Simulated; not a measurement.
# Cu2FeSnS4, r2SCAN: a self-consistent calculation at fixed positions

Program: an electronic-structure code (development build), plane waves with its own PAW datasets. The cell is strained, with displaced atoms. It was generated, and needn't be a real material.

## Input

Lengths are in Å, energies in eV and positions fractional. Keys for the starting density, mixing and convergence are left out.

```yaml
crystal:
  lattice:
    - [0.015999, 5.403645, -0.006734]
    - [5.404571, 0.015999, -0.009778]
    - [2.719907, 2.716449, -5.343035]
  atoms:
    - { symbol: Cu, position: [0.760216, 0.25003, 0.503389] }
    - { symbol: Cu, position: [0.265562, 0.738624, 0.49815] }
    - { symbol: Fe, position: [0.00926, 0.017842, 0.008183] }
    - { symbol: Sn, position: [0.508327, 0.490747, 0.007508] }
    - { symbol: S, position: [0.641356, 0.622909, 0.260505] }
    - { symbol: S, position: [0.379107, 0.882448, 0.739831] }
    - { symbol: S, position: [0.112382, 0.131673, 0.257443] }
    - { symbol: S, position: [0.88003, 0.372842, 0.742946] }
kpoints:
  mp_grid: { grid: [4, 4, 4], shift: [0.5, 0.5, 0.5] }
magnetization:
  spin_polarized: true
scf:
  occupations: { method: fermi_dirac }
hamiltonian:
  pseudopotentials: { kind: paw }
  xc: r2scan
basis:
  ecutwfc: 500
```

## Result

- Free energy: -27413.7977 eV per cell, -3426.7247 eV per atom (its zero depends on the PAW datasets)
- Energy extrapolated to zero smearing: -27413.7907 eV per cell
- Valence electrons: 92
- k-points at the start of the run: 32
- Spin: collinear
- Total spin moment of the cell: about 4.0 μB

Electrons near each atom are the smooth valence density's integral over a sphere (radii in Å: Cu 1.40, Fe 1.40, Sn 1.40, S 1.32). The spheres may overlap, only waves up to 11 Å⁻¹ are summed, and the values aren't ionic charges. The spin moments are the program's own, from other spheres that don't overlap.

| Atom | Electrons | Spin moment, μB |
|---|---|---|
| Cu 1 | 18.88 | 0.08 |
| Cu 2 | 18.68 | 0.07 |
| Fe 3 | 15.49 | 3.19 |
| Sn 4 | 12.49 | 0.00 |
| S 5 | 5.53 | 0.05 |
| S 6 | 5.47 | 0.06 |
| S 7 | 5.60 | 0.05 |
| S 8 | 5.57 | 0.05 |

Long-wave Fourier components of the smooth valence density, as the integral over the cell of the density times exp(-iG·r), in electrons:

| h k l | d, Å | Re | Im |
|---|---|---|---|
| 0 0 1 | 5.335 | -10.2 | -1.07 |
| 0 1 1 | 4.828 | 4.48 | -2.04 |
| 1 0 1 | 4.825 | 3.53 | -1.02 |
| 1 0 0 | 4.816 | 2.89 | 0.34 |
| 0 1 0 | 4.814 | 1.61 | -2.54 |
| 1 1 1 | 3.833 | -9.89 | -0.93 |
| 1 -1 0 | 3.810 | -9.54 | 3.46 |
| 1 1 2 | 3.119 | 49.5 | 5.73 |
| 1 1 0 | 3.106 | 48.9 | -14.4 |
| 1 -1 -1 | 3.102 | 49.1 | 8.52 |
| 1 -1 1 | 3.099 | 49.0 | -16.0 |
| 0 1 2 | 2.976 | 1.00 | -2.11 |
| 1 0 2 | 2.974 | 3.10 | -0.96 |
| 1 0 -1 | 2.967 | 4.00 | 0.21 |

This state isn't known to be the ground state.
